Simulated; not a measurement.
# Ni2Au2Cs2, PBE: a self-consistent calculation at fixed positions

Program: an electronic-structure code (development build), plane waves with its own PAW datasets. The cell is a known structure type with other elements put in, then strained and with its atoms displaced. It was generated, and needn't be a real material.

## Input

Lengths are in Å, energies in eV and positions fractional. Keys for the starting density, mixing and convergence are left out.

```yaml
crystal:
  lattice:
    - [5.546803, 0.006012, 0.043401]
    - [0.005143, 4.717203, 0.051163]
    - [0.05268, 0.072594, 6.706352]
  atoms:
    - { symbol: Ni, position: [0.26947, 0.968699, 0.281971] }
    - { symbol: Ni, position: [0.736014, 0.007442, 0.709125] }
    - { symbol: Au, position: [0.017668, 0.996528, 0.995027] }
    - { symbol: Au, position: [0.49303, 0.041082, 0.028477] }
    - { symbol: Cs, position: [0.248506, 0.479982, 0.692761] }
    - { symbol: Cs, position: [0.740142, 0.487891, 0.284833] }
kpoints:
  mp_grid: { grid: [3, 4, 3], shift: [0.0, 0.0, 0.0] }
magnetization:
  spin_polarized: false
scf:
  occupations: { method: fermi_dirac }
  lower_state_search: "off"
hamiltonian:
  pseudopotentials: { kind: paw }
  xc: pbe
basis:
  ecutwfc: 420
```

## Result

- Free energy: -49315.6748 eV per cell, -8219.2791 eV per atom (its zero depends on the PAW datasets)
- Energy extrapolated to zero smearing: -49315.5548 eV per cell
- Valence electrons: 92
- k-points at the start of the run: 19
- Spin: not polarised

Electrons near each atom are the smooth valence density's integral over a sphere (radii in Å: Ni 1.38, Au 1.40, Cs 1.40). The spheres may overlap, only waves up to 11 Å⁻¹ are summed, and the values aren't ionic charges.

| Atom | Electrons |
|---|---|
| Ni 1 | 17.87 |
| Ni 2 | 17.32 |
| Au 3 | 17.94 |
| Au 4 | 18.15 |
| Cs 5 | 6.71 |
| Cs 6 | 6.72 |

Long-wave Fourier components of the smooth valence density, as its integral over the cell times exp(-iG·r), in electrons:

| h k l | d, Å | Re | Im |
|---|---|---|---|
| 0 0 1 | 6.705 | 22.4 | -3.00 |
| 1 0 0 | 5.546 | -3.87 | -2.46 |
| 0 1 0 | 4.716 | 51.0 | -2.39 |
| 1 0 1 | 4.307 | -19.6 | 1.56 |
| 1 0 -1 | 4.241 | 21.6 | -6.43 |
| 0 1 1 | 3.897 | 26.5 | -5.06 |
| 0 1 -1 | 3.819 | 20.0 | -1.62 |
| 1 1 0 | 3.596 | 0.75 | 1.67 |
| 1 -1 0 | 3.590 | -5.66 | -5.18 |
| 0 0 2 | 3.352 | -7.13 | -5.99 |
| 1 1 1 | 3.205 | -32.7 | 0.40 |
| 1 -1 -1 | 3.173 | 35.1 | -11.9 |
| 1 -1 1 | 3.156 | -31.3 | -1.19 |
| 1 1 -1 | 3.135 | 33.1 | 0.15 |

This state isn't known to be the ground state.
